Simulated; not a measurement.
# Co2TiGe, PBE: a self-consistent calculation at fixed positions

Program: an electronic-structure code (development build), plane waves with its own PAW datasets. The cell is a known structure type with other elements put in, at an estimated volume. It was generated, and needn't be a real material.

## Input

Lengths are in Å, energies in eV and positions fractional. Keys for the starting density, mixing and convergence are left out.

```yaml
crystal:
  lattice:
    - [0.0, 2.892999, 2.892999]
    - [2.892999, 0.0, 2.892999]
    - [2.892999, 2.892999, 0.0]
  atoms:
    - { symbol: Co, position: [0.25, 0.25, 0.25] }
    - { symbol: Co, position: [0.75, 0.75, 0.75] }
    - { symbol: Ti, position: [0.5, 0.5, 0.5] }
    - { symbol: Ge, position: [0.0, 0.0, 0.0] }
kpoints:
  mp_grid: { grid: [5, 5, 5], shift: [0.0, 0.0, 0.0] }
magnetization:
  spin_polarized: false
scf:
  occupations: { method: fermi_dirac }
  lower_state_search: "off"
hamiltonian:
  pseudopotentials: { kind: paw }
  xc: pbe
basis:
  ecutwfc: 420
```

## Result

- Free energy: -17048.8026 eV per cell, -4262.2007 eV per atom (its zero depends on the PAW datasets)
- Energy extrapolated to zero smearing: -17048.7201 eV per cell
- Valence electrons: 60
- k-points at the start of the run: 10
- Spin: not polarised

Electrons near each atom are the smooth valence density's integral over a sphere (radii in Å: Co 1.39, Ti 1.40, Ge 1.40). The spheres may overlap, only waves up to 11 Å⁻¹ are summed, and the values aren't ionic charges.

| Atom | Electrons |
|---|---|
| Co 1 | 16.98 |
| Co 2 | 16.98 |
| Ti 3 | 11.21 |
| Ge 4 | 13.33 |

Long-wave Fourier components of the smooth valence density, as its integral over the cell times exp(-iG·r), in electrons:

| h k l | d, Å | Re | Im |
|---|---|---|---|
| 0 0 1 | 3.341 | 2.32 | 0.00 |
| 0 1 0 | 3.341 | 2.32 | 0.00 |
| 1 0 0 | 3.341 | 2.32 | 0.00 |
| 1 1 1 | 3.341 | 2.32 | 0.00 |
| 0 1 1 | 2.893 | -8.27 | 0.00 |
| 1 0 1 | 2.893 | -8.27 | 0.00 |
| 1 1 0 | 2.893 | -8.27 | 0.00 |
| 0 1 -1 | 2.046 | 31.8 | 0.00 |
| 1 0 -1 | 2.046 | 31.8 | 0.00 |
| 1 1 2 | 2.046 | 31.8 | 0.00 |
| 1 -1 0 | 2.046 | 31.8 | 0.00 |
| 1 2 1 | 2.046 | 31.8 | 0.00 |
| 2 1 1 | 2.046 | 31.8 | 0.00 |
| 0 1 2 | 1.744 | 2.54 | 0.00 |

This state isn't known to be the ground state.
